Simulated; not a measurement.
# Zn2Sb2BaPb, r2SCAN: a self-consistent calculation at fixed positions

Program: an electronic-structure code (development build), plane waves with its own PAW datasets. The cell is a crystal's, with a point defect. It was generated, and needn't be a real material.

## Input

Lengths are in Å, energies in eV and positions fractional. Keys for the starting density, mixing and convergence are left out.

```yaml
crystal:
  lattice:
    - [2.590856, 4.474858, -0.000353]
    - [-2.59062, 4.474722, -0.00169]
    - [0.00227, -0.002002, 8.773567]
  atoms:
    - { symbol: Zn, position: [0.346366, 0.333966, 0.632306] }
    - { symbol: Zn, position: [0.673319, 0.659342, 0.366518] }
    - { symbol: Sb, position: [0.325918, 0.345729, 0.247881] }
    - { symbol: Sb, position: [0.650375, 0.64164, 0.744274] }
    - { symbol: Ba, position: [0.998895, 0.99647, 0.995741] }
    - { symbol: Pb, position: [0.943088, 0.054147, 0.523951] }
kpoints:
  mp_grid: { grid: [4, 4, 2], shift: [0.5, 0.5, 0.5] }
magnetization:
  spin_polarized: false
scf:
  occupations: { method: fermi_dirac, width: 0.0105 }
  lower_state_search: "off"
hamiltonian:
  pseudopotentials: { kind: paw }
  xc: r2scan
basis:
  ecutwfc: 500
```

## Result

- Free energy: -37535.5447 eV per cell, -6255.9241 eV per atom (its zero depends on the PAW datasets)
- Energy extrapolated to zero smearing: -37535.5426 eV per cell
- Valence electrons: 78
- k-points at the start of the run: 16
- Spin: not polarised

Electrons near each atom are the smooth valence density's integral over a sphere (radii in Å: Zn 1.40, Sb 1.40, Ba 1.40, Pb 1.40). The spheres may overlap, only waves up to 11 Å⁻¹ are summed, and the values aren't ionic charges.

| Atom | Electrons |
|---|---|
| Zn 1 | 10.97 |
| Zn 2 | 10.87 |
| Sb 3 | 12.99 |
| Sb 4 | 13.02 |
| Ba 5 | 7.29 |
| Pb 6 | 11.92 |

Long-wave Fourier components of the smooth valence density, as its integral over the cell times exp(-iG·r), in electrons:

| h k l | d, Å | Re | Im |
|---|---|---|---|
| 0 0 1 | 8.774 | -19.8 | 2.08 |
| 1 0 0 | 4.484 | -7.14 | 3.33 |
| 0 1 0 | 4.484 | -8.93 | -4.10 |
| 1 1 0 | 4.475 | -1.76 | -0.24 |
| 0 0 2 | 4.387 | -9.62 | -3.87 |
| 0 1 -1 | 3.994 | 7.85 | 1.92 |
| 1 0 1 | 3.993 | -3.70 | -4.69 |
| 1 0 -1 | 3.993 | 9.92 | -3.44 |
| 0 1 1 | 3.992 | -1.72 | 4.12 |
| 1 1 -1 | 3.987 | -5.71 | -4.21 |
| 1 1 1 | 3.986 | 9.11 | 4.61 |
| 0 1 -2 | 3.137 | 37.6 | -0.29 |
| 1 0 2 | 3.136 | 7.53 | 2.72 |
| 1 0 -2 | 3.135 | 34.6 | 3.69 |

This state isn't known to be the ground state.
